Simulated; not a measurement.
# Cs2Tm2Zn2Au6, PBE: a self-consistent calculation at fixed positions

Program: an electronic-structure code (development build), plane waves with its own PAW datasets. The cell is disordered. It was generated, and needn't be a real material.

## Input

Lengths are in Å, energies in eV and positions fractional. Keys for the starting density, mixing and convergence are left out.

```yaml
crystal:
  lattice:
    - [8.59748, 1.292304, -0.646599]
    - [0.738675, 6.16749, -0.692164]
    - [0.586619, 0.485491, 6.51828]
  atoms:
    - { symbol: Cs, position: [0.072062, 0.624291, 0.281095] }
    - { symbol: Cs, position: [0.288274, 0.766934, 0.776042] }
    - { symbol: Tm, position: [0.66769, 0.76982, 0.519185] }
    - { symbol: Tm, position: [0.327026, 0.011558, 0.280454] }
    - { symbol: Zn, position: [0.899631, 0.906144, 0.779413] }
    - { symbol: Zn, position: [0.600369, 0.199383, 0.32156] }
    - { symbol: Au, position: [0.769693, 0.284199, 0.618506] }
    - { symbol: Au, position: [0.11776, 0.342191, 0.746016] }
    - { symbol: Au, position: [0.43664, 0.215729, 0.665696] }
    - { symbol: Au, position: [0.00943, 0.156754, 0.072052] }
    - { symbol: Au, position: [0.827743, 0.55725, 0.914582] }
    - { symbol: Au, position: [0.58507, 0.374218, 0.967034] }
kpoints:
  mp_grid: { grid: [2, 3, 3], shift: [0.5, 0.5, 0.0] }
magnetization:
  spin_polarized: false
scf:
  occupations: { method: fermi_dirac }
  lower_state_search: "off"
hamiltonian:
  pseudopotentials: { kind: paw }
  xc: pbe
basis:
  ecutwfc: 420
```

## Result

- Free energy: -122698.1813 eV per cell, -10224.8484 eV per atom (its zero depends on the PAW datasets)
- Energy extrapolated to zero smearing: -122697.7558 eV per cell
- Valence electrons: 202
- k-points at the start of the run: 9
- Spin: not polarised

Electrons near each atom are the smooth valence density's integral over a sphere (radii in Å: Cs 1.40, Tm 1.40, Zn 1.40, Au 1.40). The spheres may overlap, only waves up to 11 Å⁻¹ are summed, and the values aren't ionic charges.

| Atom | Electrons |
|---|---|
| Cs 1 | 6.72 |
| Cs 2 | 6.74 |
| Tm 3 | 20.83 |
| Tm 4 | 20.82 |
| Zn 5 | 11.16 |
| Zn 6 | 11.23 |
| Au 7 | 17.88 |
| Au 8 | 17.84 |
| Au 9 | 17.89 |
| Au 10 | 17.82 |
| Au 11 | 17.92 |
| Au 12 | 17.84 |

Long-wave Fourier components of the smooth valence density, as its integral over the cell times exp(-iG·r), in electrons:

| h k l | d, Å | Re | Im |
|---|---|---|---|
| 1 0 0 | 8.387 | -5.92 | 24.9 |
| 0 0 1 | 6.556 | -2.36 | 31.2 |
| 0 1 0 | 6.012 | 3.97 | -41.2 |
| 1 1 0 | 5.671 | -16.5 | -17.8 |
| 1 0 1 | 5.253 | 8.13 | 6.87 |
| 1 0 -1 | 5.082 | 48.5 | -16.2 |
| 0 1 -1 | 4.510 | -29.4 | 18.0 |
| 1 -1 0 | 4.358 | 0.58 | -30.9 |
| 0 1 1 | 4.357 | -8.86 | -40.5 |
| 1 1 -1 | 4.310 | 38.7 | -8.25 |
| 1 1 1 | 4.269 | 11.1 | -16.2 |
| 2 0 0 | 4.194 | -4.17 | -5.42 |
| 2 1 0 | 3.985 | -5.40 | -2.05 |
| 1 -1 1 | 3.703 | -0.05 | 3.51 |

This state isn't known to be the ground state.
